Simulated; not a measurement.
# KIn3Sn2S8, a composed functional: a self-consistent calculation at fixed positions

Program: an electronic-structure code (development build), plane waves with its own PAW datasets. The cell is a known structure type with other elements put in, then strained and with its atoms displaced. It was generated, and needn't be a real material.

## Input

Lengths are in Å, energies in eV and positions fractional. Keys for the starting density, mixing and convergence are left out.

```yaml
crystal:
  lattice:
    - [4.007629, 6.843888, 0.140776]
    - [-3.97229, 6.823484, 0.033835]
    - [0.08612, 0.081184, 6.232011]
  atoms:
    - { symbol: K, position: [0.990669, 0.003387, 0.507132] }
    - { symbol: In, position: [0.495816, 0.503766, 0.999419] }
    - { symbol: In, position: [0.004451, 0.506192, 0.991066] }
    - { symbol: In, position: [0.502272, 0.991189, 0.994966] }
    - { symbol: Sn, position: [0.668175, 0.662347, 0.60083] }
    - { symbol: Sn, position: [0.332354, 0.335008, 0.40169] }
    - { symbol: S, position: [0.666578, 0.669169, 0.237899] }
    - { symbol: S, position: [0.333204, 0.334916, 0.77121] }
    - { symbol: S, position: [0.82323, 0.355229, 0.762604] }
    - { symbol: S, position: [0.818082, 0.829155, 0.756748] }
    - { symbol: S, position: [0.368415, 0.810423, 0.770601] }
    - { symbol: S, position: [0.175744, 0.644162, 0.243099] }
    - { symbol: S, position: [0.63992, 0.177637, 0.24432] }
    - { symbol: S, position: [0.176575, 0.190803, 0.245409] }
kpoints:
  mp_grid: { grid: [3, 3, 3], shift: [0.5, 0.5, 0.0] }
magnetization:
  spin_polarized: false
scf:
  occupations: { method: gaussian, width: 0.0405 }
  lower_state_search: "off"
hamiltonian:
  pseudopotentials: { kind: paw }
  xc: { exchange: r2scan, correlation: pbesol }
basis:
  ecutwfc: 500
```

## Result

- Free energy: -37780.4415 eV per cell, -2698.6030 eV per atom (its zero depends on the PAW datasets)
- Energy extrapolated to zero smearing: -37780.4370 eV per cell
- Valence electrons: 124
- k-points at the start of the run: 14
- Spin: not polarised

Electrons near each atom are the smooth valence density's integral over a sphere (radii in Å: K 1.40, In 1.40, Sn 1.40, S 1.32). The spheres may overlap, only waves up to 11 Å⁻¹ are summed, and the values aren't ionic charges.

| Atom | Electrons |
|---|---|
| K 1 | 7.93 |
| In 2 | 11.40 |
| In 3 | 11.37 |
| In 4 | 11.39 |
| Sn 5 | 12.60 |
| Sn 6 | 12.61 |
| S 7 | 5.50 |
| S 8 | 5.50 |
| S 9 | 5.44 |
| S 10 | 5.44 |
| S 11 | 5.51 |
| S 12 | 5.45 |
| S 13 | 5.44 |
| S 14 | 5.46 |

Long-wave Fourier components of the smooth valence density, as its integral over the cell times exp(-iG·r), in electrons:

| h k l | d, Å | Re | Im |
|---|---|---|---|
| 1 0 0 | 6.903 | -18.5 | 0.32 |
| 0 1 0 | 6.876 | -19.1 | 0.97 |
| 1 1 0 | 6.832 | -18.4 | 0.98 |
| 0 0 1 | 6.229 | 9.19 | 1.35 |
| 1 0 1 | 4.711 | -21.5 | -0.85 |
| 1 1 1 | 4.663 | 4.02 | -0.23 |
| 0 1 -1 | 4.640 | 3.95 | 1.59 |
| 0 1 1 | 4.592 | -20.3 | 1.53 |
| 1 1 -1 | 4.545 | -20.5 | -0.22 |
| 1 0 -1 | 4.543 | 3.65 | -1.20 |
| 1 -1 0 | 3.989 | 17.1 | 2.46 |
| 2 1 0 | 3.963 | 17.1 | 1.84 |
| 1 2 0 | 3.947 | 16.9 | -0.32 |
| 2 0 0 | 3.452 | 9.24 | 0.28 |

This state isn't known to be the ground state.
